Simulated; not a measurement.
# Pb6Yb2, PBE: a self-consistent calculation at fixed positions

Program: an electronic-structure code (development build), plane waves with its own PAW datasets. The cell matches entry 1523796 of the Crystallography Open Database, at 0.969 times its volume per atom.

## Input

Lengths are in Å, energies in eV and positions fractional. Keys for the starting density, mixing and convergence are left out.

```yaml
crystal:
  lattice:
    - [4.80869852, 4.80869852, 0.0]
    - [0.0, 4.80869852, 4.80869852]
    - [4.80869852, 0.0, 4.80869852]
  atoms:
    - { symbol: Pb, position: [0.0, 0.5, 0.0], spin: 0.0 }
    - { symbol: Pb, position: [0.5, 0.0, 0.5], spin: 0.0 }
    - { symbol: Pb, position: [0.0, 0.0, 0.5], spin: 0.0 }
    - { symbol: Pb, position: [0.5, 0.5, 0.0], spin: 0.0 }
    - { symbol: Pb, position: [0.0, 0.5, 0.5], spin: 0.0 }
    - { symbol: Pb, position: [0.5, 0.0, 0.0], spin: 0.0 }
    - { symbol: Yb, position: [0.0, 0.0, 0.0], spin: 1.0 }
    - { symbol: Yb, position: [0.5, 0.5, 0.5], spin: 1.0 }
kpoints:
  mp_grid: { grid: [3, 3, 3], shift: [0.0, 0.0, 0.0] }
magnetization:
  spin_polarized: true
scf:
  occupations: { method: gaussian, width: 0.062 }
hamiltonian:
  pseudopotentials: { kind: paw }
  xc: pbe
basis:
  ecutwfc: 420
```

## Result

- Free energy: -99030.8814 eV per cell, -12378.8602 eV per atom (its zero depends on the PAW datasets)
- Energy extrapolated to zero smearing: -99030.8681 eV per cell
- Valence electrons: 132
- k-points at the start of the run: 4
- Spin: collinear
- Total spin moment of the cell: about 0.3 μB

Electrons near each atom are the smooth valence density's integral over a sphere (radii in Å: Pb 1.40, Yb 1.40). The spheres may overlap, only waves up to 11 Å⁻¹ are summed, and the values aren't ionic charges. The spin moments are the program's own, from other spheres that don't overlap.

| Atom | Electrons | Spin moment, μB |
|---|---|---|
| Pb 1 | 12.06 | 0.01 |
| Pb 2 | 12.06 | 0.01 |
| Pb 3 | 12.06 | 0.01 |
| Pb 4 | 12.06 | 0.01 |
| Pb 5 | 12.06 | 0.01 |
| Pb 6 | 12.06 | 0.01 |
| Yb 7 | 22.04 | 0.10 |
| Yb 8 | 22.04 | 0.10 |

Long-wave Fourier components of the smooth valence density, as its integral over the cell times exp(-iG·r), in electrons:

| h k l | d, Å | Re | Im |
|---|---|---|---|
| 1 0 1 | 4.809 | 19.0 | 0.00 |
| 1 1 0 | 4.809 | 19.0 | 0.00 |
| 0 1 1 | 4.809 | 19.0 | 0.00 |
| 0 1 -1 | 3.400 | 18.2 | 0.00 |
| 1 2 1 | 3.400 | 18.2 | 0.00 |
| 1 -1 0 | 3.400 | 18.2 | 0.00 |
| 2 1 1 | 3.400 | 18.2 | 0.00 |
| 1 0 -1 | 3.400 | 18.2 | 0.00 |
| 1 1 2 | 3.400 | 18.2 | 0.00 |
| 0 2 0 | 2.776 | 72.4 | 0.00 |
| 2 2 2 | 2.776 | 72.4 | 0.00 |
| 0 0 2 | 2.776 | 72.4 | 0.00 |
| 2 0 0 | 2.776 | 72.4 | 0.00 |
| 2 0 2 | 2.404 | 62.4 | 0.00 |

This state isn't known to be the ground state.
